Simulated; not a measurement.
# Cd2Sb2Ca, PBE: a self-consistent calculation at fixed positions

Program: an electronic-structure code (development build), plane waves with its own PAW datasets. The cell is strained, with displaced atoms. It was generated, and needn't be a real material.

## Input

Lengths are in Å, energies in eV and positions fractional. Keys for the starting density, mixing and convergence are left out.

```yaml
crystal:
  lattice:
    - [2.353373, 3.977875, 0.027987]
    - [-2.344853, 3.972956, 0.00655]
    - [0.035031, 0.032584, 7.611645]
  atoms:
    - { symbol: Cd, position: [0.331551, 0.353938, 0.629058] }
    - { symbol: Cd, position: [0.659453, 0.6322, 0.373447] }
    - { symbol: Sb, position: [0.323483, 0.357711, 0.230734] }
    - { symbol: Sb, position: [0.654787, 0.635833, 0.75348] }
    - { symbol: Ca, position: [0.987703, 0.992643, 0.017932] }
kpoints:
  mp_grid: { grid: [5, 5, 3], shift: [0.0, 0.5, 0.0] }
magnetization:
  spin_polarized: false
scf:
  occupations: { method: fermi_dirac }
  lower_state_search: "off"
hamiltonian:
  pseudopotentials: { kind: paw }
  xc: pbe
basis:
  ecutwfc: 420
```

## Result

- Free energy: -31296.6321 eV per cell, -6259.3264 eV per atom (its zero depends on the PAW datasets)
- Energy extrapolated to zero smearing: -31296.6295 eV per cell
- Valence electrons: 80
- k-points at the start of the run: 38
- Spin: not polarised

Electrons near each atom are the smooth valence density's integral over a sphere (radii in Å: Cd 1.40, Sb 1.40, Ca 1.40). The spheres may overlap, only waves up to 11 Å⁻¹ are summed, and the values aren't ionic charges.

| Atom | Electrons |
|---|---|
| Cd 1 | 18.78 |
| Cd 2 | 18.76 |
| Sb 3 | 13.27 |
| Sb 4 | 13.25 |
| Ca 5 | 8.40 |

Long-wave Fourier components of the smooth valence density, as its integral over the cell times exp(-iG·r), in electrons:

| h k l | d, Å | Re | Im |
|---|---|---|---|
| 0 0 1 | 7.611 | -15.1 | -0.68 |
| 1 0 0 | 4.048 | -20.5 | -0.71 |
| 0 1 0 | 4.041 | -27.5 | -0.86 |
| 1 1 0 | 3.975 | -10.8 | -0.53 |
| 0 0 2 | 3.806 | -15.5 | -3.58 |
| 1 0 1 | 3.592 | 17.2 | -1.80 |
| 0 1 -1 | 3.574 | 17.7 | 0.40 |
| 0 1 1 | 3.564 | 19.5 | -0.52 |
| 1 0 -1 | 3.556 | 15.2 | 1.21 |
| 1 1 1 | 3.536 | 11.2 | 1.76 |
| 1 1 -1 | 3.511 | 13.4 | 2.86 |
| 1 0 2 | 2.790 | -10.0 | 0.01 |
| 0 1 -2 | 2.775 | 37.3 | 1.63 |
| 0 1 2 | 2.766 | -5.07 | -0.42 |

This state isn't known to be the ground state.
